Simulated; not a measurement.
# CuCd2P2O8, PBE: a self-consistent calculation at fixed positions

Program: an electronic-structure code (development build), plane waves with its own PAW datasets. The cell is a slab in vacuum. It was generated, and needn't be a real material.

## Input

Lengths are in Å, energies in eV and positions fractional. Keys for the starting density, mixing and convergence are left out.

```yaml
crystal:
  lattice:
    - [4.870529, 0.0, 0.0]
    - [2.00531, 5.338915, 0.0]
    - [0.0, 0.0, 21.75443798]
  atoms:
    - { symbol: Cu, position: [0.008405, 0.024685, 0.38104195] }
    - { symbol: Cd, position: [0.279257, 0.426921, 0.46517126] }
    - { symbol: Cd, position: [0.701127, 0.982519, 0.57819043] }
    - { symbol: P, position: [0.367662, 0.57834, 0.62606981] }
    - { symbol: P, position: [0.642662, 0.769139, 0.43893755] }
    - { symbol: O, position: [0.761889, 0.534019, 0.47360737] }
    - { symbol: O, position: [0.183476, 0.834325, 0.58256493] }
    - { symbol: O, position: [0.311033, 0.740337, 0.42457166] }
    - { symbol: O, position: [0.654972, 0.618892, 0.62777078] }
    - { symbol: O, position: [0.204091, 0.273829, 0.37222923] }
    - { symbol: O, position: [0.774006, 0.799925, 0.38288196] }
    - { symbol: O, position: [0.32469, 0.408554, 0.57842799] }
    - { symbol: O, position: [0.558424, 0.052031, 0.48121658] }
kpoints:
  mp_grid: { grid: [4, 4, 1], shift: [0.0, 0.0, 0.0] }
magnetization:
  spin_polarized: false
scf:
  occupations: { method: fermi_dirac }
hamiltonian:
  pseudopotentials: { kind: paw }
  xc: pbe
basis:
  ecutwfc: 420
efield:
  axis: 3
  dipole_correction: true
```

## Result

- Free energy: -29178.0955 eV per cell, -2244.4689 eV per atom (its zero depends on the PAW datasets)
- Energy extrapolated to zero smearing: -29177.9337 eV per cell
- Valence electrons: 117
- k-points at the start of the run: 10
- Spin: not polarised

Electrons near each atom are the smooth valence density's integral over a sphere (radii in Å: Cu 1.40, Cd 1.40, P 1.39, O 0.95). The spheres may overlap, only waves up to 11 Å⁻¹ are summed, and the values aren't ionic charges.

| Atom | Electrons |
|---|---|
| Cu 1 | 18.41 |
| Cd 2 | 18.76 |
| Cd 3 | 18.53 |
| P 4 | 8.06 |
| P 5 | 9.22 |
| O 6 | 5.91 |
| O 7 | 5.65 |
| O 8 | 5.75 |
| O 9 | 5.82 |
| O 10 | 5.37 |
| O 11 | 5.98 |
| O 12 | 5.86 |
| O 13 | 5.69 |

Long-wave Fourier components of the smooth valence density, as the integral over the cell of the density times exp(-iG·r), in electrons:

| h k l | d, Å | Re | Im |
|---|---|---|---|
| 0 0 1 | 21.754 | -98.9 | -8.80 |
| 0 0 2 | 10.877 | 53.8 | 13.1 |
| 0 0 3 | 7.252 | -3.84 | -11.3 |
| 0 0 4 | 5.439 | -29.6 | 5.59 |
| 0 1 0 | 5.339 | 10.3 | 6.76 |
| 0 1 1 | 5.185 | -12.2 | -11.0 |
| 0 1 -1 | 5.185 | -0.62 | 1.22 |
| 0 1 2 | 4.793 | 4.06 | 4.86 |
| 0 1 -2 | 4.793 | -11.4 | -4.67 |
| 1 0 0 | 4.559 | -2.68 | -4.11 |
| 1 0 1 | 4.463 | -3.74 | -11.5 |
| 1 0 -1 | 4.463 | 14.0 | 20.2 |
| 0 0 5 | 4.351 | 37.2 | -1.32 |
| 0 1 3 | 4.299 | 10.7 | 11.6 |

This state isn't known to be the ground state.
